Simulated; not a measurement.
# Sn2Y2Pd2, r2SCAN with spin-orbit coupling: a self-consistent calculation at fixed positions

Program: an electronic-structure code (development build), plane waves with its own PAW datasets. The cell is a known structure type with other elements put in, then strained and with its atoms displaced. It was generated, and needn't be a real material.

## Input

Lengths are in Å, energies in eV and positions fractional. Keys for the starting density, mixing and convergence are left out.

```yaml
crystal:
  lattice:
    - [2.339143, 3.951721, 0.133845]
    - [-2.250001, 3.900254, 0.10093]
    - [0.05235, 0.215584, 7.192763]
  atoms:
    - { symbol: Sn, position: [0.699464, 0.659152, 0.480814] }
    - { symbol: Sn, position: [0.354423, 0.330555, 0.990209] }
    - { symbol: "Y", position: [0.972976, 0.005489, 0.28188] }
    - { symbol: "Y", position: [0.999418, 0.013401, 0.738283] }
    - { symbol: Pd, position: [0.680994, 0.680839, 0.045209] }
    - { symbol: Pd, position: [0.349413, 0.31265, 0.585145] }
kpoints:
  mp_grid: { grid: [5, 5, 3], shift: [0.0, 0.0, 0.0] }
magnetization:
  noncollinear: true
  spin_orbit: true
scf:
  occupations: { method: fermi_dirac }
hamiltonian:
  pseudopotentials: { kind: paw_fr }
  xc: r2scan
basis:
  ecutwfc: 500
```

## Result

- Free energy: -33728.8645 eV per cell, -5621.4774 eV per atom (its zero depends on the PAW datasets)
- Energy extrapolated to zero smearing: -33728.8150 eV per cell
- Valence electrons: 86
- k-points at the start of the run: 38
- Spin: spinor wavefunctions, with every site's spin moment under 0.01 μB

Electrons near each atom are the smooth valence density's integral over a sphere (radii in Å: Sn 1.40, Y 1.40, Pd 1.40). The spheres may overlap, only waves up to 11 Å⁻¹ are summed, and the values aren't ionic charges.

| Atom | Electrons |
|---|---|
| Sn 1 | 12.55 |
| Sn 2 | 12.46 |
| Y 3 | 8.89 |
| Y 4 | 8.93 |
| Pd 5 | 17.42 |
| Pd 6 | 17.50 |

Long-wave Fourier components of the smooth valence density, as its integral over the cell times exp(-iG·r), in electrons:

| h k l | d, Å | Re | Im |
|---|---|---|---|
| 0 0 1 | 7.183 | -0.83 | 3.25 |
| 1 0 0 | 3.998 | -9.70 | 4.19 |
| 0 1 0 | 3.922 | -7.86 | -1.36 |
| 1 1 0 | 3.920 | -13.1 | 3.02 |
| 0 0 2 | 3.591 | 24.0 | -13.8 |
| 1 0 1 | 3.558 | 8.20 | 2.02 |
| 1 1 1 | 3.530 | -10.3 | -4.10 |
| 0 1 1 | 3.469 | 9.02 | 5.42 |
| 1 0 -1 | 3.433 | -14.2 | 6.30 |
| 0 1 -1 | 3.416 | -13.1 | 6.52 |
| 1 1 -1 | 3.358 | 6.66 | -3.12 |
| 1 1 2 | 2.730 | -21.1 | 6.73 |
| 1 0 2 | 2.729 | -26.2 | 12.3 |
| 0 1 2 | 2.673 | -25.7 | 9.13 |

This state isn't known to be the ground state.
